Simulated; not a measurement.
# CoO, PBE with spin-orbit coupling: a self-consistent calculation at fixed positions

Program: an electronic-structure code (development build), plane waves with its own PAW datasets. The cell is a known structure type with other elements put in, at an estimated volume. It was generated, and needn't be a real material.

## Input

Lengths are in Å, energies in eV and positions fractional. Keys for the starting density, mixing and convergence are left out.

```yaml
crystal:
  lattice:
    - [0.0, 2.141384, 2.141384]
    - [2.141384, 0.0, 2.141384]
    - [2.141384, 2.141384, 0.0]
  atoms:
    - { symbol: Co, position: [0.0, 0.0, 0.0], spin: 3, spin_axis: [-0.12234, 0.57043, 0.81218] }
    - { symbol: O, position: [0.5, 0.5, 0.5] }
kpoints:
  mp_grid: { grid: [7, 7, 7], shift: [0.0, 0.0, 0.0] }
magnetization:
  noncollinear: true
  spin_orbit: true
scf:
  occupations: { method: fermi_dirac }
hamiltonian:
  pseudopotentials: { kind: paw_fr }
  xc: pbe
basis:
  ecutwfc: 420
```

## Result

- Free energy: -5692.4134 eV per cell, -2846.2067 eV per atom (its zero depends on the PAW datasets)
- Energy extrapolated to zero smearing: -5692.3548 eV per cell
- Valence electrons: 23
- k-points at the start of the run: 172
- Spin: spinor wavefunctions
- Total spin moment of the cell: about (-0.3, 1.6, 2.3) μB

Electrons near each atom are the smooth valence density's integral over a sphere (radii in Å: Co 1.39, O 0.95). The spheres may overlap, only waves up to 11 Å⁻¹ are summed, and the values aren't ionic charges. The spin moments are the program's own, under a smooth weight round each atom that overlaps its neighbours', so an atom can show some of a neighbour's spin and they needn't add up to the total.

| Atom | Electrons | Spin moment (x, y, z), μB |
|---|---|---|
| Co 1 | 16.50 | -0.30, 1.41, 2.01 |
| O 2 | 5.71 | -0.07, 0.32, 0.46 |

Long-wave Fourier components of the smooth valence density, as its integral over the cell times exp(-iG·r), in electrons:

| h k l | d, Å | Re | Im |
|---|---|---|---|
| 0 0 1 | 2.473 | 7.37 | 0.00 |
| 0 1 0 | 2.473 | 7.37 | 0.00 |
| 1 0 0 | 2.473 | 7.37 | 0.00 |
| 1 1 1 | 2.473 | 7.37 | 0.00 |
| 0 1 1 | 2.141 | 13.4 | 0.00 |
| 1 0 1 | 2.141 | 13.4 | 0.00 |
| 1 1 0 | 2.141 | 13.4 | 0.00 |
| 0 1 -1 | 1.514 | 9.06 | 0.00 |
| 1 0 -1 | 1.514 | 9.05 | 0.00 |
| 1 1 2 | 1.514 | 9.05 | 0.00 |
| 1 2 1 | 1.514 | 9.05 | 0.00 |
| 1 -1 0 | 1.514 | 9.05 | 0.00 |
| 2 1 1 | 1.514 | 9.06 | 0.00 |
| 0 1 2 | 1.291 | 4.57 | 0.00 |

This state isn't known to be the ground state.
